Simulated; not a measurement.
# K4Te2O8Au2, PBE: a self-consistent calculation at fixed positions

Program: an electronic-structure code (development build), plane waves with its own PAW datasets. The cell is a known structure type with other elements put in, at an estimated volume. It was generated, and needn't be a real material.

## Input

Lengths are in Å, energies in eV and positions fractional. Keys for the starting density, mixing and convergence are left out.

```yaml
crystal:
  lattice:
    - [5.989631, 0.0, 0.0]
    - [0.0, 6.201669, 0.0]
    - [-0.408184, 0.0, 8.687684]
  atoms:
    - { symbol: K, position: [0.457, 0.25, 0.8346] }
    - { symbol: K, position: [0.543, 0.75, 0.1654] }
    - { symbol: Te, position: [0.2669, 0.25, 0.2804] }
    - { symbol: Te, position: [0.7331, 0.75, 0.7196] }
    - { symbol: O, position: [0.307, 0.25, 0.4939] }
    - { symbol: O, position: [0.693, 0.75, 0.5061] }
    - { symbol: O, position: [0.9061, 0.0054, 0.7622] }
    - { symbol: O, position: [0.0939, 0.5054, 0.2378] }
    - { symbol: O, position: [0.0939, 0.9946, 0.2378] }
    - { symbol: O, position: [0.9061, 0.4946, 0.7622] }
    - { symbol: Au, position: [0.0, 0.5, 0.0] }
    - { symbol: Au, position: [0.0, 0.0, 0.0] }
    - { symbol: K, position: [0.7959, 0.25, 0.4641] }
    - { symbol: K, position: [0.2041, 0.75, 0.5359] }
    - { symbol: O, position: [0.528, 0.25, 0.1738] }
    - { symbol: O, position: [0.472, 0.75, 0.8262] }
kpoints:
  mp_grid: { grid: [3, 3, 2], shift: [0.0, 0.0, 0.5] }
magnetization:
  spin_polarized: false
scf:
  occupations: { method: fermi_dirac }
  lower_state_search: "off"
hamiltonian:
  pseudopotentials: { kind: paw }
  xc: pbe
basis:
  ecutwfc: 420
```

## Result

- Free energy: -50944.8376 eV per cell, -3184.0523 eV per atom (its zero depends on the PAW datasets)
- Energy extrapolated to zero smearing: -50944.7477 eV per cell
- Valence electrons: 154
- k-points at the start of the run: 6
- Spin: not polarised

Electrons near each atom are the smooth valence density's integral over a sphere (radii in Å: K 1.40, Te 1.40, O 0.95, Au 1.40). The spheres may overlap, only waves up to 11 Å⁻¹ are summed, and the values aren't ionic charges.

| Atom | Electrons |
|---|---|
| K 1 | 7.80 |
| K 2 | 7.80 |
| Te 3 | 15.10 |
| Te 4 | 15.10 |
| O 5 | 5.66 |
| O 6 | 5.66 |
| O 7 | 5.65 |
| O 8 | 5.65 |
| O 9 | 5.65 |
| O 10 | 5.65 |
| Au 11 | 17.81 |
| Au 12 | 17.81 |
| K 13 | 7.82 |
| K 14 | 7.82 |
| O 15 | 5.65 |
| O 16 | 5.65 |

Long-wave Fourier components of the smooth valence density, as its integral over the cell times exp(-iG·r), in electrons:

| h k l | d, Å | Re | Im |
|---|---|---|---|
| 0 0 1 | 8.688 | 17.9 | 0.00 |
| 1 0 0 | 5.983 | 24.0 | 0.00 |
| 0 1 1 | 5.048 | -25.3 | 0.00 |
| 0 1 -1 | 5.048 | 25.3 | 0.00 |
| 1 0 -1 | 5.039 | 50.7 | 0.00 |
| 1 0 1 | 4.823 | -7.36 | 0.00 |
| 0 0 2 | 4.344 | -2.89 | 0.00 |
| 1 1 0 | 4.306 | -21.9 | 0.00 |
| 1 -1 0 | 4.306 | 21.9 | 0.00 |
| 1 1 -1 | 3.911 | 0.50 | 0.00 |
| 1 -1 -1 | 3.911 | -0.50 | 0.00 |
| 1 1 1 | 3.807 | 2.85 | 0.00 |
| 1 -1 1 | 3.807 | -2.85 | 0.00 |
| 1 0 -2 | 3.596 | 17.1 | 0.00 |

This state isn't known to be the ground state.
